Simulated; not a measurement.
# Yb2B4, PBE +U: a self-consistent calculation at fixed positions

Program: an electronic-structure code (development build), plane waves with its own PAW datasets. The cell matches entry 1510855 of the Crystallography Open Database, at 1.020 times its volume per atom.

## Input

Lengths are in Å, energies in eV and positions fractional. Keys for the starting density, mixing and convergence are left out.

```yaml
crystal:
  lattice:
    - [6.54311001, 0.0, 0.0]
    - [-1.6357775, 2.83324736, 0.0]
    - [0.0, 0.0, 3.75590176]
  atoms:
    - { symbol: Yb, position: [0.0, 0.0, 0.0], spin: 1.0 }
    - { symbol: Yb, position: [0.5, 0.0, 0.0], spin: 1.0 }
    - { symbol: B, position: [0.16665, 0.6667, 0.5], spin: 0.0 }
    - { symbol: B, position: [0.66665, 0.6667, 0.5], spin: 0.0 }
    - { symbol: B, position: [0.3333, 0.3333, 0.5], spin: 0.0 }
    - { symbol: B, position: [0.8333, 0.3333, 0.5], spin: 0.0 }
kpoints:
  mp_grid: { grid: [3, 6, 5], shift: [0.5, 0.0, 0.0] }
magnetization:
  spin_polarized: true
scf:
  occupations: { method: gaussian, width: 0.134 }
  lower_state_search: "off"
hamiltonian:
  pseudopotentials: { kind: paw }
  xc: pbe
  hubbard: { projectors: atomic, sites: [{ species: Yb, l: f, u_eff: 2.87 }] }
basis:
  ecutwfc: 420
```

## Result

- Free energy: -28214.8703 eV per cell, -4702.4784 eV per atom (its zero depends on the PAW datasets)
- Energy extrapolated to zero smearing: -28214.8557 eV per cell
- Valence electrons: 60
- k-points at the start of the run: 30
- Spin: collinear, with every site's spin moment under 0.01 μB

Electrons near each atom are the smooth valence density's integral over a sphere (radii in Å: Yb 1.40, B 1.15). The spheres may overlap, only waves up to 11 Å⁻¹ are summed, and the values aren't ionic charges.

| Atom | Electrons |
|---|---|
| Yb 1 | 22.36 |
| Yb 2 | 22.36 |
| B 3 | 2.98 |
| B 4 | 2.98 |
| B 5 | 2.98 |
| B 6 | 2.98 |

Long-wave Fourier components of the smooth valence density, as its integral over the cell times exp(-iG·r), in electrons:

| h k l | d, Å | Re | Im |
|---|---|---|---|
| 0 0 1 | 3.756 | 29.5 | 0.00 |
| 2 0 0 | 2.833 | 29.2 | 0.00 |
| 2 -1 0 | 2.833 | 29.2 | 0.00 |
| 0 1 0 | 2.833 | 29.2 | 0.00 |
| 2 0 1 | 2.262 | 28.3 | 0.00 |
| 2 0 -1 | 2.262 | 28.3 | 0.00 |
| 2 -1 1 | 2.262 | 28.3 | 0.00 |
| 2 -1 -1 | 2.262 | 28.3 | 0.00 |
| 0 1 1 | 2.262 | 28.3 | 0.00 |
| 0 1 -1 | 2.262 | 28.3 | 0.00 |
| 0 0 2 | 1.878 | 23.3 | 0.00 |
| 4 -1 0 | 1.636 | 18.7 | 0.00 |
| 2 1 0 | 1.636 | 18.7 | 0.00 |
| 2 -2 0 | 1.636 | 18.7 | 0.00 |

This state isn't known to be the ground state.
